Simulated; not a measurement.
# Cu2Si2La, PBE: a self-consistent calculation at fixed positions

Program: an electronic-structure code (development build), plane waves with its own PAW datasets. The cell is a known structure type with other elements put in, at an estimated volume. It was generated, and needn't be a real material.

## Input

Lengths are in Å, energies in eV and positions fractional. Keys for the starting density, mixing and convergence are left out.

```yaml
crystal:
  lattice:
    - [0.0, 4.140673, 0.0]
    - [4.140673, 0.0, 0.0]
    - [2.070337, 2.070337, -5.128843]
  atoms:
    - { symbol: Cu, position: [0.75, 0.25, 0.5] }
    - { symbol: Cu, position: [0.25, 0.75, 0.5] }
    - { symbol: Si, position: [0.378, 0.378, 0.244] }
    - { symbol: Si, position: [0.622, 0.622, 0.756] }
    - { symbol: La, position: [0.0, 0.0, 0.0] }
kpoints:
  mp_grid: { grid: [5, 5, 4], shift: [0.5, 0.5, 0.5] }
magnetization:
  spin_polarized: false
scf:
  occupations: { method: fermi_dirac }
  lower_state_search: "off"
hamiltonian:
  pseudopotentials: { kind: paw }
  xc: pbe
basis:
  ecutwfc: 420
```

## Result

- Free energy: -20775.0015 eV per cell, -4155.0003 eV per atom (its zero depends on the PAW datasets)
- Energy extrapolated to zero smearing: -20774.9750 eV per cell
- Valence electrons: 57
- k-points at the start of the run: 30
- Spin: not polarised

Electrons near each atom are the smooth valence density's integral over a sphere (radii in Å: Cu 1.40, Si 1.40, La 1.40). The spheres may overlap, only waves up to 11 Å⁻¹ are summed, and the values aren't ionic charges.

| Atom | Electrons |
|---|---|
| Cu 1 | 18.70 |
| Cu 2 | 18.70 |
| Si 3 | 3.48 |
| Si 4 | 3.48 |
| La 5 | 8.26 |

Long-wave Fourier components of the smooth valence density, as its integral over the cell times exp(-iG·r), in electrons:

| h k l | d, Å | Re | Im |
|---|---|---|---|
| 0 0 1 | 5.129 | -26.6 | 0.00 |
| 0 1 0 | 3.840 | 3.01 | 0.00 |
| 0 1 1 | 3.840 | 3.01 | 0.00 |
| 1 0 1 | 3.840 | 3.01 | 0.00 |
| 1 0 0 | 3.840 | 3.01 | 0.00 |
| 1 1 1 | 2.928 | -23.1 | 0.00 |
| 1 -1 0 | 2.928 | -23.1 | 0.00 |
| 0 1 2 | 2.636 | 4.01 | 0.00 |
| 0 1 -1 | 2.636 | 4.01 | 0.00 |
| 1 0 2 | 2.636 | 4.01 | 0.00 |
| 1 0 -1 | 2.636 | 4.01 | 0.00 |
| 0 0 2 | 2.564 | 28.4 | 0.00 |
| 1 1 2 | 2.543 | 29.6 | 0.00 |
| 1 -1 1 | 2.543 | 29.6 | 0.00 |

This state isn't known to be the ground state.
